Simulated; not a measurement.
# Bi2Ag2Eu2, r2SCAN +U: a self-consistent calculation at fixed positions

Program: an electronic-structure code (development build), plane waves with its own PAW datasets. The cell matches entry 7209318 of the Crystallography Open Database, at 0.972 times its volume per atom.

## Input

Lengths are in Å, energies in eV and positions fractional. Keys for the starting density, mixing and convergence are left out.

```yaml
crystal:
  lattice:
    - [4.83134133, 0.0, 0.0]
    - [-2.41567067, 4.1840684, 0.0]
    - [0.0, 0.0, 8.06280236]
  atoms:
    - { symbol: Bi, position: [0.3333, 0.6667, 0.25] }
    - { symbol: Bi, position: [0.6666, 0.3333, 0.75] }
    - { symbol: Ag, position: [0.3333, 0.6667, 0.75] }
    - { symbol: Ag, position: [0.6666, 0.3333, 0.25] }
    - { symbol: Eu, position: [0.0, 0.0, 0.0] }
    - { symbol: Eu, position: [0.0, 0.0, 0.5] }
kpoints:
  mp_grid: { grid: [4, 4, 3], shift: [0.0, 0.0, 0.0] }
magnetization:
  spin_polarized: true
scf:
  occupations: { method: fermi_dirac }
hamiltonian:
  pseudopotentials: { kind: paw }
  xc: r2scan
  hubbard:
    projectors: all-electron-ortho-atomic
    sites: [{ species: Eu, l: f, u_eff: 6.0 }]
basis:
  ecutwfc: 500
```

## Result

- Free energy: -57594.0032 eV per cell, -9599.0005 eV per atom (its zero depends on the PAW datasets)
- Energy extrapolated to zero smearing: -57593.9895 eV per cell
- Valence electrons: 102
- k-points at the start of the run: 14
- Spin: collinear
- Total spin moment of the cell: about 14.1 μB

Electrons near each atom are the smooth valence density's integral over a sphere (radii in Å: Bi 1.40, Ag 1.40, Eu 1.40). The spheres may overlap, only waves up to 11 Å⁻¹ are summed, and the values aren't ionic charges. The spin moments are the program's own, from other spheres that don't overlap.

| Atom | Electrons | Spin moment, μB |
|---|---|---|
| Bi 1 | 13.07 | -0.04 |
| Bi 2 | 13.07 | -0.04 |
| Ag 3 | 18.14 | -0.01 |
| Ag 4 | 18.14 | -0.01 |
| Eu 5 | 14.85 | 7.00 |
| Eu 6 | 14.85 | 7.00 |

Long-wave Fourier components of the smooth valence density, as its integral over the cell times exp(-iG·r), in electrons:

| h k l | d, Å | Re | Im |
|---|---|---|---|
| 0 1 0 | 4.184 | -1.29 | 0.00 |
| 1 0 0 | 4.184 | -1.30 | -0.01 |
| 1 -1 0 | 4.184 | -1.30 | -0.01 |
| 0 0 2 | 4.031 | -26.4 | 0.00 |
| 0 1 1 | 3.714 | -8.11 | 0.00 |
| 0 1 -1 | 3.714 | 8.11 | 0.00 |
| 1 0 1 | 3.714 | 8.11 | 0.00 |
| 1 0 -1 | 3.714 | -8.11 | 0.00 |
| 1 -1 1 | 3.714 | -8.11 | 0.00 |
| 1 -1 -1 | 3.714 | 8.11 | 0.00 |
| 0 1 2 | 2.903 | 39.0 | 0.00 |
| 0 1 -2 | 2.903 | 39.0 | 0.00 |
| 1 0 2 | 2.903 | 39.0 | 0.01 |
| 1 0 -2 | 2.903 | 39.0 | 0.01 |

This state isn't known to be the ground state.
